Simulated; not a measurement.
# Ca4Sn4Si4O20, a composed functional: a self-consistent calculation at fixed positions

Program: an electronic-structure code (development build), plane waves with its own PAW datasets. The cell is a slab in vacuum. It was generated, and needn't be a real material.

## Input

Lengths are in Å, energies in eV and positions fractional. Keys for the starting density, mixing and convergence are left out.

```yaml
crystal:
  lattice:
    - [5.556215, 0.0, 0.0]
    - [-1.702718, -5.330571, 0.0]
    - [0.0, 0.0, 23.890166]
  atoms:
    - { symbol: Ca, position: [0.360935, 0.078772, 0.124003] }
    - { symbol: Ca, position: [0.811665, 0.539184, 0.399889] }
    - { symbol: Ca, position: [0.271682, 0.622196, 0.269252] }
    - { symbol: Ca, position: [0.690884, 0.09072, 0.547911] }
    - { symbol: Sn, position: [0.546428, 0.583977, 0.053417] }
    - { symbol: Sn, position: [0.023471, 0.084261, 0.334504] }
    - { symbol: Sn, position: [0.780761, 0.854373, 0.198832] }
    - { symbol: Sn, position: [0.260862, 0.335976, 0.47605] }
    - { symbol: Si, position: [0.577623, 0.276721, 0.268706] }
    - { symbol: Si, position: [0.022971, 0.752871, 0.53393] }
    - { symbol: Si, position: [0.997215, 0.40379, 0.127667] }
    - { symbol: Si, position: [0.485334, 0.891289, 0.403768] }
    - { symbol: O, position: [0.030158, 0.88876, 0.270162] }
    - { symbol: O, position: [0.470229, 0.379501, 0.540182] }
    - { symbol: O, position: [0.589693, 0.810253, 0.123937] }
    - { symbol: O, position: [0.065392, 0.317837, 0.410442] }
    - { symbol: O, position: [0.573606, 0.473465, 0.222654] }
    - { symbol: O, position: [0.032215, 0.976191, 0.500261] }
    - { symbol: O, position: [0.951184, 0.801892, 0.02402] }
    - { symbol: O, position: [0.386315, 0.295593, 0.315894] }
    - { symbol: O, position: [0.021745, 0.173586, 0.176096] }
    - { symbol: O, position: [0.456212, 0.671245, 0.445277] }
    - { symbol: O, position: [0.214308, 0.373553, 0.080379] }
    - { symbol: O, position: [0.642104, 0.844248, 0.3572] }
    - { symbol: O, position: [0.773514, 0.330523, 0.086048] }
    - { symbol: O, position: [0.181586, 0.836536, 0.370521] }
    - { symbol: O, position: [0.077733, 0.663297, 0.155797] }
    - { symbol: O, position: [0.492417, 0.146196, 0.441904] }
    - { symbol: O, position: [0.410198, 0.833718, 0.022631] }
    - { symbol: O, position: [0.886763, 0.315541, 0.304027] }
    - { symbol: O, position: [0.561658, 0.0143, 0.230009] }
    - { symbol: O, position: [0.008128, 0.477844, 0.513821] }
kpoints:
  mp_grid: { grid: [4, 4, 1], shift: [0.5, 0.5, 0.0] }
magnetization:
  spin_polarized: false
scf:
  occupations: { method: fermi_dirac }
  lower_state_search: "off"
hamiltonian:
  pseudopotentials: { kind: paw }
  xc: { exchange: r2scan, correlation: pbe }
basis:
  ecutwfc: 500
```

## Result

- Free energy: -45383.5371 eV per cell, -1418.2355 eV per atom (its zero depends on the PAW datasets)
- Energy extrapolated to zero smearing: -45383.4184 eV per cell
- Valence electrons: 232
- k-points at the start of the run: 8
- Spin: not polarised

Electrons near each atom are the smooth valence density's integral over a sphere (radii in Å: Ca 1.40, Sn 1.40, Si 1.40, O 0.95). The spheres may overlap, only waves up to 11 Å⁻¹ are summed, and the values aren't ionic charges.

| Atom | Electrons |
|---|---|
| Ca 1 | 8.49 |
| Ca 2 | 8.53 |
| Ca 3 | 8.47 |
| Ca 4 | 8.32 |
| Sn 5 | 12.45 |
| Sn 6 | 13.06 |
| Sn 7 | 12.71 |
| Sn 8 | 13.14 |
| Si 9 | 6.70 |
| Si 10 | 5.98 |
| Si 11 | 7.27 |
| Si 12 | 7.55 |
| O 13 | 5.83 |
| O 14 | 5.72 |
| O 15 | 5.75 |
| O 16 | 5.84 |
| O 17 | 5.93 |
| O 18 | 6.00 |
| O 19 | 5.26 |
| O 20 | 5.96 |
| O 21 | 5.86 |
| O 22 | 6.00 |
| O 23 | 5.89 |
| O 24 | 6.00 |
| O 25 | 5.88 |
| O 26 | 5.84 |
| O 27 | 5.90 |
| O 28 | 5.87 |
| O 29 | 5.49 |
| O 30 | 5.90 |
| O 31 | 5.94 |
| O 32 | 5.93 |

Long-wave Fourier components of the smooth valence density, as its integral over the cell times exp(-iG·r), in electrons:

| h k l | d, Å | Re | Im |
|---|---|---|---|
| 0 0 1 | 23.890 | -32.2 | -125 |
| 0 0 2 | 11.945 | 21.5 | -7.91 |
| 0 0 3 | 7.963 | -19.5 | -26.0 |
| 0 0 4 | 5.973 | 13.0 | -20.3 |
| 0 1 0 | 5.331 | 1.28 | -2.01 |
| 1 0 0 | 5.293 | -1.32 | -2.95 |
| 0 1 1 | 5.203 | 2.78 | 18.6 |
| 0 1 -1 | 5.203 | -5.65 | 33.6 |
| 1 0 1 | 5.168 | -11.7 | 4.68 |
| 1 0 -1 | 5.168 | -13.1 | 14.6 |
| 0 1 2 | 4.868 | -12.8 | -4.26 |
| 0 1 -2 | 4.868 | -24.7 | -9.05 |
| 1 0 2 | 4.839 | -0.96 | 2.52 |
| 1 0 -2 | 4.839 | -23.2 | -23.9 |

This state isn't known to be the ground state.
